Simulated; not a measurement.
# SiCs2F5, r2SCAN: a self-consistent calculation at fixed positions

Program: an electronic-structure code (development build), plane waves with its own PAW datasets. The cell is a crystal's, with a point defect. It was generated, and needn't be a real material.

## Input

Lengths are in Å, energies in eV and positions fractional. Keys for the starting density, mixing and convergence are left out.

```yaml
crystal:
  lattice:
    - [0.003209, 4.45428, 4.453499]
    - [4.459469, 0.003109, 4.453599]
    - [4.462098, 4.457008, 0.00048]
  atoms:
    - { symbol: Si, position: [0.997027, 0.983462, 0.997931] }
    - { symbol: Cs, position: [0.24906, 0.254349, 0.270822] }
    - { symbol: Cs, position: [0.72867, 0.755462, 0.739416] }
    - { symbol: F, position: [0.772221, 0.191682, 0.23371] }
    - { symbol: F, position: [0.20337, 0.744199, 0.784693] }
    - { symbol: F, position: [0.804064, 0.185828, 0.78605] }
    - { symbol: F, position: [0.232349, 0.236481, 0.745511] }
    - { symbol: F, position: [0.768817, 0.794573, 0.202643] }
kpoints:
  mp_grid: { grid: [4, 4, 4], shift: [0.5, 0.5, 0.0] }
magnetization:
  spin_polarized: false
scf:
  occupations: { method: fermi_dirac, width: 0.0127 }
  lower_state_search: "off"
hamiltonian:
  pseudopotentials: { kind: paw }
  xc: r2scan
total_charge: 1
basis:
  ecutwfc: 500
```

## Result

- Free energy: -16069.6986 eV per cell, -2008.7123 eV per atom (its zero depends on the PAW datasets)
- Energy extrapolated to zero smearing: -16069.6986 eV per cell
- Valence electrons: 56
- k-points at the start of the run: 32
- Spin: not polarised

Electrons near each atom are the smooth valence density's integral over a sphere (radii in Å: Si 1.40, Cs 1.40, F 0.96). The spheres may overlap, only waves up to 11 Å⁻¹ are summed, and the values aren't ionic charges.

| Atom | Electrons |
|---|---|
| Si 1 | 3.55 |
| Cs 2 | 6.66 |
| Cs 3 | 6.66 |
| F 4 | 6.62 |
| F 5 | 6.61 |
| F 6 | 6.71 |
| F 7 | 6.58 |
| F 8 | 6.67 |

Long-wave Fourier components of the smooth valence density, as its integral over the cell times exp(-iG·r), in electrons:

| h k l | d, Å | Re | Im |
|---|---|---|---|
| 1 1 1 | 5.147 | 8.42 | 7.34 |
| 0 0 1 | 5.147 | 6.14 | 6.78 |
| 0 1 0 | 5.143 | 9.07 | -5.78 |
| 1 0 0 | 5.143 | 7.73 | 6.49 |
| 0 1 1 | 4.459 | -1.85 | 1.07 |
| 1 0 1 | 4.454 | 11.3 | 5.39 |
| 1 1 0 | 4.453 | -2.45 | 4.90 |
| 1 1 2 | 3.153 | 2.31 | 2.98 |
| 1 2 1 | 3.151 | -7.68 | -2.65 |
| 1 0 -1 | 3.151 | -8.16 | 0.48 |
| 2 1 1 | 3.149 | 2.23 | 6.12 |
| 1 -1 0 | 3.149 | 4.14 | 6.87 |
| 0 1 -1 | 3.149 | 3.41 | 2.27 |
| 1 2 2 | 2.689 | -2.77 | 4.11 |

This state isn't known to be the ground state.
